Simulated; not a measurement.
# Cl3CsPb, PBEsol: a self-consistent calculation at fixed positions

Program: an electronic-structure code (development build), plane waves with its own PAW datasets. The cell matches entry 1530110 of the Crystallography Open Database, at 1.006 times its volume per atom.

## Input

Lengths are in Å, energies in eV and positions fractional. Keys for the starting density, mixing and convergence are left out.

```yaml
crystal:
  lattice:
    - [5.61587131, 0.0, 0.0]
    - [0.0, 5.61587131, 0.0]
    - [0.0, 0.0, 5.61587131]
  atoms:
    - { symbol: Cl, position: [0.0, 0.5, 0.5] }
    - { symbol: Cl, position: [0.5, 0.0, 0.5] }
    - { symbol: Cl, position: [0.5, 0.5, 0.0] }
    - { symbol: Cs, position: [0.0, 0.0, 0.0] }
    - { symbol: Pb, position: [0.5, 0.5, 0.5] }
kpoints:
  mp_grid: { grid: [3, 3, 3], shift: [0.0, 0.0, 0.0] }
magnetization:
  spin_polarized: true
scf:
  occupations: { method: fermi_dirac }
hamiltonian:
  pseudopotentials: { kind: paw }
  xc: pbesol
basis:
  ecutwfc: 420
```

## Result

- Free energy: -20530.7242 eV per cell, -4106.1448 eV per atom (its zero depends on the PAW datasets)
- Energy extrapolated to zero smearing: -20530.7242 eV per cell
- Valence electrons: 44
- k-points at the start of the run: 4
- Spin: collinear, with every site's spin moment under 0.01 μB

Electrons near each atom are the smooth valence density's integral over a sphere (radii in Å: Cl 1.28, Cs 1.40, Pb 1.40). The spheres may overlap, only waves up to 11 Å⁻¹ are summed, and the values aren't ionic charges.

| Atom | Electrons |
|---|---|
| Cl 1 | 6.18 |
| Cl 2 | 6.18 |
| Cl 3 | 6.18 |
| Cs 4 | 6.66 |
| Pb 5 | 11.86 |

Long-wave Fourier components of the smooth valence density, as its integral over the cell times exp(-iG·r), in electrons:

| h k l | d, Å | Re | Im |
|---|---|---|---|
| 0 0 1 | 5.616 | -10.8 | 0.00 |
| 0 1 0 | 5.616 | -10.8 | 0.00 |
| 1 0 0 | 5.616 | -10.8 | 0.00 |
| 0 1 1 | 3.971 | 9.15 | 0.00 |
| 0 1 -1 | 3.971 | 9.15 | 0.00 |
| 1 0 1 | 3.971 | 9.15 | 0.00 |
| 1 0 -1 | 3.971 | 9.15 | 0.00 |
| 1 1 0 | 3.971 | 9.15 | 0.00 |
| 1 -1 0 | 3.971 | 9.15 | 0.00 |
| 1 1 1 | 3.242 | 7.16 | 0.00 |
| 1 1 -1 | 3.242 | 7.16 | 0.00 |
| 1 -1 1 | 3.242 | 7.16 | 0.00 |
| 1 -1 -1 | 3.242 | 7.16 | 0.00 |
| 0 0 2 | 2.808 | 19.1 | 0.00 |

This state isn't known to be the ground state.
